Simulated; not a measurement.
# Li2P2H4O4, BLYP: a self-consistent calculation at fixed positions

Program: an electronic-structure code (development build), plane waves with its own PAW datasets. The cell is a slab in vacuum. It was generated, and needn't be a real material.

## Input

Lengths are in Å, energies in eV and positions fractional. Keys for the starting density, mixing and convergence are left out.

```yaml
crystal:
  lattice:
    - [5.269316, 0.0, 0.0]
    - [-2.578072, -4.755182, 0.0]
    - [0.0, 0.0, 22.86479762]
  atoms:
    - { symbol: Li, position: [0.342143, 0.474256, 0.58480054] }
    - { symbol: Li, position: [0.357559, 0.97521, 0.58664288] }
    - { symbol: P, position: [0.862393, 0.94267, 0.51010012] }
    - { symbol: P, position: [0.405918, 0.269201, 0.3717505] }
    - { symbol: H, position: [0.875094, 0.743306, 0.46780377] }
    - { symbol: H, position: [0.410187, 0.032801, 0.4260344] }
    - { symbol: H, position: [0.40311, 0.387951, 0.42980574] }
    - { symbol: H, position: [0.852291, 0.09955, 0.4632349] }
    - { symbol: O, position: [0.094198, 0.087432, 0.54549068] }
    - { symbol: O, position: [0.607692, 0.321948, 0.61975641] }
    - { symbol: O, position: [0.555982, 0.819406, 0.53274436] }
    - { symbol: O, position: [0.142923, 0.618295, 0.6282495] }
kpoints:
  mp_grid: { grid: [4, 4, 1], shift: [0.0, 0.5, 0.0] }
magnetization:
  spin_polarized: false
scf:
  occupations: { method: fermi_dirac }
  lower_state_search: "off"
hamiltonian:
  pseudopotentials: { kind: paw }
  xc: blyp
efield:
  axis: 3
  dipole_correction: true
  amplitude: -0.239
basis:
  ecutwfc: 420
```

## Result

- Free energy: -4264.2412 eV per cell, -355.3534 eV per atom (its zero depends on the PAW datasets)
- Energy extrapolated to zero smearing: -4264.0503 eV per cell
- Valence electrons: 44
- k-points at the start of the run: 8
- Spin: not polarised

Electrons near each atom are the smooth valence density's integral over a sphere (radii in Å: Li 1.40, P 1.39, H 0.66, O 0.95). The spheres may overlap, only waves up to 11 Å⁻¹ are summed, and the values aren't ionic charges.

| Atom | Electrons |
|---|---|
| Li 1 | 3.34 |
| Li 2 | 3.55 |
| P 3 | 8.70 |
| P 4 | 4.17 |
| H 5 | 0.74 |
| H 6 | 0.55 |
| H 7 | 0.70 |
| H 8 | 0.82 |
| O 9 | 6.08 |
| O 10 | 5.24 |
| O 11 | 5.88 |
| O 12 | 5.25 |

Long-wave Fourier components of the smooth valence density, as its integral over the cell times exp(-iG·r), in electrons:

| h k l | d, Å | Re | Im |
|---|---|---|---|
| 0 0 1 | 22.865 | -37.1 | 9.95 |
| 0 0 2 | 11.432 | 20.4 | -16.0 |
| 0 0 3 | 7.622 | -3.08 | 16.3 |
| 0 0 4 | 5.716 | -6.95 | -11.6 |
| 0 1 0 | 4.755 | 4.02 | -1.54 |
| 0 1 1 | 4.656 | -7.72 | -2.17 |
| 0 1 -1 | 4.656 | -3.54 | 2.74 |
| 1 0 0 | 4.632 | -4.96 | -4.69 |
| 1 -1 0 | 4.586 | 3.78 | -0.35 |
| 0 0 5 | 4.573 | 7.41 | 5.25 |
| 1 0 1 | 4.540 | 5.16 | 3.92 |
| 1 0 -1 | 4.540 | 2.13 | 2.33 |
| 1 -1 1 | 4.496 | -4.94 | -6.18 |
| 1 -1 -1 | 4.496 | -4.69 | 3.26 |

This state isn't known to be the ground state.
